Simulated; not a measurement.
# In6Mn6Sc, r2SCAN: a self-consistent calculation at fixed positions

Program: an electronic-structure code (development build), plane waves with its own PAW datasets. The cell is a known structure type with other elements put in, at an estimated volume. It was generated, and needn't be a real material.

## Input

Lengths are in Å, energies in eV and positions fractional. Keys for the starting density, mixing and convergence are left out.

```yaml
crystal:
  lattice:
    - [5.584366, 0.0, 0.0]
    - [-2.792183, 4.836206, 0.0]
    - [0.0, 0.0, 8.738488]
  atoms:
    - { symbol: In, position: [0.0, 0.0, 0.166] }
    - { symbol: In, position: [0.0, 0.0, 0.834] }
    - { symbol: Mn, position: [0.5, 0.0, 0.252] }
    - { symbol: Mn, position: [0.5, 0.5, 0.252] }
    - { symbol: Mn, position: [0.0, 0.5, 0.252] }
    - { symbol: Mn, position: [0.0, 0.5, 0.748] }
    - { symbol: Mn, position: [0.5, 0.5, 0.748] }
    - { symbol: Mn, position: [0.5, 0.0, 0.748] }
    - { symbol: Sc, position: [0.0, 0.0, 0.5] }
    - { symbol: In, position: [0.3333, 0.6667, 0.0] }
    - { symbol: In, position: [0.6666, 0.3333, 0.0] }
    - { symbol: In, position: [0.3333, 0.6667, 0.5] }
    - { symbol: In, position: [0.6666, 0.3333, 0.5] }
kpoints:
  mp_grid: { grid: [4, 4, 2], shift: [0.0, 0.0, 0.0] }
magnetization:
  spin_polarized: false
scf:
  occupations: { method: fermi_dirac }
  lower_state_search: "off"
hamiltonian:
  pseudopotentials: { kind: paw }
  xc: r2scan
basis:
  ecutwfc: 500
```

## Result

- Free energy: -59228.2183 eV per cell, -4556.0168 eV per atom (its zero depends on the PAW datasets)
- Energy extrapolated to zero smearing: -59227.9062 eV per cell
- Valence electrons: 179
- k-points at the start of the run: 14
- Spin: not polarised

Electrons near each atom are the smooth valence density's integral over a sphere (radii in Å: In 1.40, Mn 1.40, Sc 1.40). The spheres may overlap, only waves up to 11 Å⁻¹ are summed, and the values aren't ionic charges.

| Atom | Electrons |
|---|---|
| In 1 | 11.55 |
| In 2 | 11.55 |
| Mn 3 | 14.41 |
| Mn 4 | 14.41 |
| Mn 5 | 14.41 |
| Mn 6 | 14.41 |
| Mn 7 | 14.41 |
| Mn 8 | 14.41 |
| Sc 9 | 9.32 |
| In 10 | 11.63 |
| In 11 | 11.63 |
| In 12 | 11.72 |
| In 13 | 11.72 |

Long-wave Fourier components of the smooth valence density, as its integral over the cell times exp(-iG·r), in electrons:

| h k l | d, Å | Re | Im |
|---|---|---|---|
| 0 0 1 | 8.739 | 0.93 | 0.00 |
| 0 1 0 | 4.836 | -17.2 | 0.00 |
| 1 0 0 | 4.836 | -17.3 | -0.01 |
| 1 -1 0 | 4.836 | -17.3 | -0.01 |
| 0 0 2 | 4.369 | -37.3 | 0.00 |
| 0 1 1 | 4.231 | 2.08 | 0.00 |
| 0 1 -1 | 4.231 | 2.08 | 0.00 |
| 1 0 1 | 4.231 | 2.08 | 0.00 |
| 1 0 -1 | 4.231 | 2.08 | 0.00 |
| 1 -1 1 | 4.231 | 2.08 | 0.00 |
| 1 -1 -1 | 4.231 | 2.08 | 0.00 |
| 0 1 2 | 3.242 | 4.28 | 0.00 |
| 0 1 -2 | 3.242 | 4.28 | 0.00 |
| 1 0 2 | 3.242 | 4.27 | -0.01 |

This state isn't known to be the ground state.
